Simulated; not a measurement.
# O3PbTi, HSE06: a self-consistent calculation at fixed positions

Program: an electronic-structure code (development build), plane waves with its own PAW datasets. The cell is strained, with displaced atoms. It was generated, and needn't be a real material.

## Input

Lengths are in Å, energies in eV and positions fractional. Keys for the starting density, mixing and convergence are left out.

```yaml
crystal:
  lattice:
    - [3.94682989, 0.0008747, -0.00675309]
    - [0.0008747, 4.18900764, -0.00726692]
    - [-0.00715251, -0.00769673, 4.40633797]
  atoms:
    - { symbol: O, position: [0.50000287, 0.99728931, 0.61139116], spin: 0.0 }
    - { symbol: O, position: [0.99943683, 0.49940947, 0.6121934], spin: 0.0 }
    - { symbol: O, position: [0.49493127, 0.49608767, 0.13329296], spin: 0.0 }
    - { symbol: Pb, position: [0.0003472, 0.00017587, 0.00496331], spin: 0.0 }
    - { symbol: Ti, position: [0.49856606, 0.5014089, 0.53010319], spin: 1.0 }
kpoints:
  mp_grid: { grid: [3, 3, 2], shift: [0, 0, 0] }
magnetization:
  spin_polarized: true
scf:
  occupations: { method: cold, width: 0.2652 }
hamiltonian:
  pseudopotentials: { kind: paw }
  xc: hse06
basis:
  ecutwfc: 420
```

## Result

The hybrid ran on the mesh above. Its free energy and density were then corrected to a 5×4×4 mesh, by adding the change that a PBE run showed between the two meshes.

- Free energy: -16114.3499 eV per cell, -3222.8700 eV per atom (its zero depends on the PAW datasets)
- Valence electrons: 44
- k-points at the start of the run: 10
- Spin: collinear, with every site's spin moment under 0.01 μB

Electrons near each atom are the smooth valence density's integral over a sphere (radii in Å: O 0.95, Pb 1.40, Ti 1.40). The spheres may overlap, only waves up to 11 Å⁻¹ are summed, and the values aren't ionic charges.

| Atom | Electrons |
|---|---|
| O 1 | 5.64 |
| O 2 | 5.69 |
| O 3 | 5.70 |
| Pb 4 | 11.69 |
| Ti 5 | 11.59 |

Long-wave Fourier components of the smooth valence density, as the integral over the cell of the density times exp(-iG·r), in electrons:

| h k l | d, Å | Re | Im |
|---|---|---|---|
| 0 0 1 | 4.406 | -3.50 | 4.28 |
| 0 1 0 | 4.189 | -4.31 | 0.01 |
| 1 0 0 | 3.947 | -4.30 | -0.24 |
| 0 1 -1 | 3.041 | 11.6 | -2.01 |
| 0 1 1 | 3.031 | 11.3 | 1.62 |
| 1 0 -1 | 2.945 | 11.3 | -1.88 |
| 1 0 1 | 2.935 | 11.0 | 1.76 |
| 1 1 0 | 2.873 | 9.51 | 0.12 |
| 1 -1 0 | 2.872 | 9.50 | 0.23 |
| 1 1 -1 | 2.412 | 8.10 | 7.07 |
| 1 -1 -1 | 2.406 | 8.35 | 6.72 |
| 1 -1 1 | 2.406 | 8.26 | -7.01 |
| 1 1 1 | 2.401 | 8.50 | -6.65 |
| 0 0 2 | 2.203 | 10.7 | -12.5 |

This state isn't known to be the ground state. A hybrid can settle in a wrong state on a partly filled d or f shell, so these values are doubtful.
